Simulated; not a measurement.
# TbO2, PBE: a self-consistent calculation at fixed positions

Program: an electronic-structure code (development build), plane waves with its own PAW datasets. The cell is a known structure type with other elements put in, at an estimated volume. It was generated, and needn't be a real material.

## Input

Lengths are in Å, energies in eV and positions fractional. Keys for the starting density, mixing and convergence are left out.

```yaml
crystal:
  lattice:
    - [0.0, 2.56710791, 2.56710791]
    - [2.56710791, 0.0, 2.56710791]
    - [2.56710791, 2.56710791, 0.0]
  atoms:
    - { symbol: Tb, position: [0.0, 0.0, 0.0], spin: 7.0 }
    - { symbol: O, position: [0.25, 0.25, 0.25] }
    - { symbol: O, position: [0.75, 0.75, 0.75] }
kpoints:
  mp_grid: { grid: [6, 6, 6], shift: [0.0, 0.0, 0.0] }
magnetization:
  spin_polarized: true
scf:
  occupations: { method: gaussian, width: 0.032 }
hamiltonian:
  pseudopotentials: { kind: paw }
  xc: pbe
basis:
  ecutwfc: 420
```

## Result

- Free energy: -11082.4963 eV per cell, -3694.1654 eV per atom (its zero depends on the PAW datasets)
- Energy extrapolated to zero smearing: -11082.4963 eV per cell
- Valence electrons: 31
- k-points at the start of the run: 16
- Spin: collinear
- Total spin moment of the cell: about 7.0 μB

Electrons near each atom are the smooth valence density's integral over a sphere (radii in Å: Tb 1.40, O 0.95). The spheres may overlap, only waves up to 11 Å⁻¹ are summed, and the values aren't ionic charges. The spin moments are the program's own, from other spheres that don't overlap.

| Atom | Electrons | Spin moment, μB |
|---|---|---|
| Tb 1 | 17.10 | 6.27 |
| O 2 | 5.76 | 0.31 |
| O 3 | 5.76 | 0.31 |

Long-wave Fourier components of the smooth valence density, as its integral over the cell times exp(-iG·r), in electrons:

| h k l | d, Å | Re | Im |
|---|---|---|---|
| 0 0 1 | 2.964 | 11.4 | 0.00 |
| 0 1 0 | 2.964 | 11.4 | 0.00 |
| 1 0 0 | 2.964 | 11.4 | 0.00 |
| 1 1 1 | 2.964 | 11.4 | 0.00 |
| 0 1 1 | 2.567 | 1.89 | 0.00 |
| 1 0 1 | 2.567 | 1.89 | 0.00 |
| 1 1 0 | 2.567 | 1.89 | 0.00 |
| 0 1 -1 | 1.815 | 11.7 | 0.00 |
| 1 0 -1 | 1.815 | 11.7 | 0.00 |
| 1 1 2 | 1.815 | 11.7 | 0.00 |
| 1 2 1 | 1.815 | 11.7 | 0.00 |
| 1 -1 0 | 1.815 | 11.7 | 0.00 |
| 2 1 1 | 1.815 | 11.7 | 0.00 |
| 0 1 2 | 1.548 | 4.81 | 0.00 |

This state isn't known to be the ground state. An open f shell has many self-consistent states, and a run often ends in a higher one.
